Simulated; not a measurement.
# Si4Pt4, HSE06: a self-consistent calculation at fixed positions

Program: an electronic-structure code (development build), plane waves with its own PAW datasets. The cell is strained, with displaced atoms. It was generated, and needn't be a real material.

## Input

Lengths are in Å, energies in eV and positions fractional. Keys for the starting density, mixing and convergence are left out.

```yaml
crystal:
  lattice:
    - [6.100695, 0.184001, 0.018577]
    - [0.173457, 5.813936, -0.106154]
    - [0.011263, -0.068276, 3.620774]
  atoms:
    - { symbol: Si, position: [0.558072, 0.181133, 0.205252] }
    - { symbol: Si, position: [0.369032, 0.827857, 0.775399] }
    - { symbol: Si, position: [0.080645, 0.301588, 0.746183] }
    - { symbol: Si, position: [0.915996, 0.668307, 0.2669] }
    - { symbol: Pt, position: [0.180089, 0.988978, 0.22142] }
    - { symbol: Pt, position: [0.819706, 0.983604, 0.746406] }
    - { symbol: Pt, position: [0.675134, 0.515348, 0.709002] }
    - { symbol: Pt, position: [0.277776, 0.487842, 0.282493] }
kpoints:
  mp_grid: { grid: [2, 2, 4], shift: [0, 0, 0] }
magnetization:
  spin_polarized: false
scf:
  occupations: { method: gaussian, width: 0.023 }
hamiltonian:
  pseudopotentials: { kind: paw }
  xc: hse06
basis:
  ecutwfc: 420
```

## Result

The hybrid ran on the mesh above. Its free energy and density were then corrected to a 3×3×5 mesh, by adding the change that a PBE run showed between the two meshes.

- Free energy: -52650.4357 eV per cell, -6581.3045 eV per atom (its zero depends on the PAW datasets)
- Valence electrons: 88
- k-points at the start of the run: 12
- Spin: not polarised

Electrons near each atom are the smooth valence density's integral over a sphere (radii in Å: Si 1.40, Pt 1.40). The spheres may overlap, only waves up to 11 Å⁻¹ are summed, and the values aren't ionic charges.

| Atom | Electrons |
|---|---|
| Si 1 | 3.35 |
| Si 2 | 3.77 |
| Si 3 | 3.53 |
| Si 4 | 3.62 |
| Pt 5 | 17.45 |
| Pt 6 | 17.11 |
| Pt 7 | 17.08 |
| Pt 8 | 17.31 |

Long-wave Fourier components of the smooth valence density, as the integral over the cell of the density times exp(-iG·r), in electrons:

| h k l | d, Å | Re | Im |
|---|---|---|---|
| 1 0 0 | 6.092 | 3.87 | -2.45 |
| 0 1 0 | 5.803 | 0.21 | 2.73 |
| 1 1 0 | 4.334 | 15.0 | 1.64 |
| 1 -1 0 | 4.081 | 19.6 | -0.18 |
| 0 0 1 | 3.619 | -3.32 | 0.07 |
| 0 1 -1 | 3.124 | 9.44 | -0.77 |
| 1 0 1 | 3.122 | -36.6 | -5.12 |
| 1 0 -1 | 3.101 | 40.2 | 0.19 |
| 2 0 0 | 3.046 | -29.3 | -4.77 |
| 0 1 1 | 3.020 | 4.92 | 0.36 |
| 0 2 0 | 2.901 | 39.2 | 3.07 |
| 1 1 -1 | 2.809 | -3.35 | -2.95 |
| 2 1 0 | 2.767 | 0.90 | 3.16 |
| 1 -1 1 | 2.751 | -3.89 | 2.54 |

This state isn't known to be the ground state.
